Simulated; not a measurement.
# La3In, r2SCAN: a self-consistent calculation at fixed positions

Program: an electronic-structure code (development build), plane waves with its own PAW datasets. The cell is a known structure type with other elements put in, at an estimated volume, with no exact symmetry. It was generated, and needn't be a real material.

## Input

Lengths are in Å, energies in eV and positions fractional. Keys for the starting density, mixing and convergence are left out.

```yaml
crystal:
  lattice:
    - [5.10302552, 0.04990237, 0.0001661]
    - [0.04990237, 5.09503628, -0.0232638]
    - [0.0001661, -0.0232638, 5.0444786]
  atoms:
    - { symbol: La, position: [0.963531, 0.489332, 0.53497] }
    - { symbol: La, position: [0.481238, 0.98159, 0.490577] }
    - { symbol: La, position: [0.483001, 0.462442, 0.971124] }
    - { symbol: In, position: [0.015746, 0.984528, 0.042565] }
kpoints:
  mp_grid: { grid: [4, 4, 4], shift: [0.5, 0.5, 0.0] }
magnetization:
  spin_polarized: false
scf:
  occupations: { method: fermi_dirac }
  lower_state_search: "off"
hamiltonian:
  pseudopotentials: { kind: paw }
  xc: r2scan
basis:
  ecutwfc: 500
```

## Result

- Free energy: -24407.2892 eV per cell, -6101.8223 eV per atom (its zero depends on the PAW datasets)
- Energy extrapolated to zero smearing: -24407.2098 eV per cell
- Valence electrons: 46
- k-points at the start of the run: 32
- Spin: not polarised

Electrons near each atom are the smooth valence density's integral over a sphere (radii in Å: La 1.40, In 1.40). The spheres may overlap, only waves up to 11 Å⁻¹ are summed, and the values aren't ionic charges.

| Atom | Electrons |
|---|---|
| La 1 | 8.28 |
| La 2 | 8.28 |
| La 3 | 8.29 |
| In 4 | 11.50 |

Long-wave Fourier components of the smooth valence density, as its integral over the cell times exp(-iG·r), in electrons:

| h k l | d, Å | Re | Im |
|---|---|---|---|
| 1 0 0 | 5.102 | 3.02 | -1.04 |
| 0 1 0 | 5.094 | 3.32 | -0.35 |
| 0 0 1 | 5.044 | 2.88 | -0.29 |
| 1 1 0 | 3.641 | 3.71 | -1.00 |
| 0 1 -1 | 3.601 | 2.87 | 4.04 |
| 1 0 1 | 3.588 | 3.19 | -3.76 |
| 1 0 -1 | 3.587 | 4.04 | -0.06 |
| 1 -1 0 | 3.570 | 3.53 | -3.20 |
| 0 1 1 | 3.568 | 4.00 | -5.21 |
| 1 1 -1 | 2.961 | 18.1 | 5.13 |
| 1 1 1 | 2.943 | 17.8 | 1.31 |
| 1 -1 1 | 2.923 | 17.8 | -3.07 |
| 1 -1 -1 | 2.905 | 17.9 | 0.55 |
| 2 0 0 | 2.551 | 14.4 | 1.26 |

This state isn't known to be the ground state.
